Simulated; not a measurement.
# S2K2Ti2, a composed functional: a self-consistent calculation at fixed positions

Program: an electronic-structure code (development build), plane waves with its own PAW datasets. The cell is a known structure type with other elements put in, at an estimated volume. It was generated, and needn't be a real material.

## Input

Lengths are in Å, energies in eV and positions fractional. Keys for the starting density, mixing and convergence are left out.

```yaml
crystal:
  lattice:
    - [4.17849715, 0.0, 0.0]
    - [-2.08924807, 3.61868874, 0.0]
    - [0.0, 0.0, 9.53657044]
  atoms:
    - { symbol: S, position: [0.3333, 0.6667, 0.25] }
    - { symbol: S, position: [0.6666, 0.3333, 0.75] }
    - { symbol: K, position: [0.0, 0.0, 0.0] }
    - { symbol: K, position: [0.0, 0.0, 0.5] }
    - { symbol: Ti, position: [0.3333, 0.6667, 0.75] }
    - { symbol: Ti, position: [0.6666, 0.3333, 0.25] }
kpoints:
  mp_grid: { grid: [5, 5, 2], shift: [0.0, 0.0, 0.5] }
magnetization:
  spin_polarized: false
scf:
  occupations: { method: fermi_dirac, width: 0.0281 }
  lower_state_search: "off"
hamiltonian:
  pseudopotentials: { kind: paw }
  xc:
    exchange: { pbe: { weight: 1.0, kappa: 0.762, mu: 0.2719 } }
    correlation: pbesol
basis:
  ecutwfc: 420
```

## Result

- Free energy: -9971.0738 eV per cell, -1661.8456 eV per atom (its zero depends on the PAW datasets)
- Energy extrapolated to zero smearing: -9971.0504 eV per cell
- Valence electrons: 54
- k-points at the start of the run: 9
- Spin: not polarised

Electrons near each atom are the smooth valence density's integral over a sphere (radii in Å: S 1.32, K 1.40, Ti 1.40). The spheres may overlap, only waves up to 11 Å⁻¹ are summed, and the values aren't ionic charges.

| Atom | Electrons |
|---|---|
| S 1 | 5.50 |
| S 2 | 5.50 |
| K 3 | 7.91 |
| K 4 | 7.91 |
| Ti 5 | 10.94 |
| Ti 6 | 10.94 |

Long-wave Fourier components of the smooth valence density, as its integral over the cell times exp(-iG·r), in electrons:

| h k l | d, Å | Re | Im |
|---|---|---|---|
| 0 0 2 | 4.768 | -14.2 | 0.00 |
| 0 1 0 | 3.619 | -0.21 | 0.00 |
| 1 0 0 | 3.619 | -0.22 | 0.00 |
| 1 -1 0 | 3.619 | -0.22 | 0.00 |
| 0 1 1 | 3.383 | -8.31 | 0.00 |
| 0 1 -1 | 3.383 | 8.31 | 0.00 |
| 1 0 1 | 3.383 | 8.31 | 0.00 |
| 1 0 -1 | 3.383 | -8.31 | 0.00 |
| 1 -1 1 | 3.383 | -8.31 | 0.00 |
| 1 -1 -1 | 3.383 | 8.31 | 0.00 |
| 0 1 2 | 2.883 | 19.3 | 0.00 |
| 0 1 -2 | 2.883 | 19.3 | 0.00 |
| 1 0 2 | 2.883 | 19.3 | 0.00 |
| 1 0 -2 | 2.883 | 19.3 | 0.00 |

This state isn't known to be the ground state.
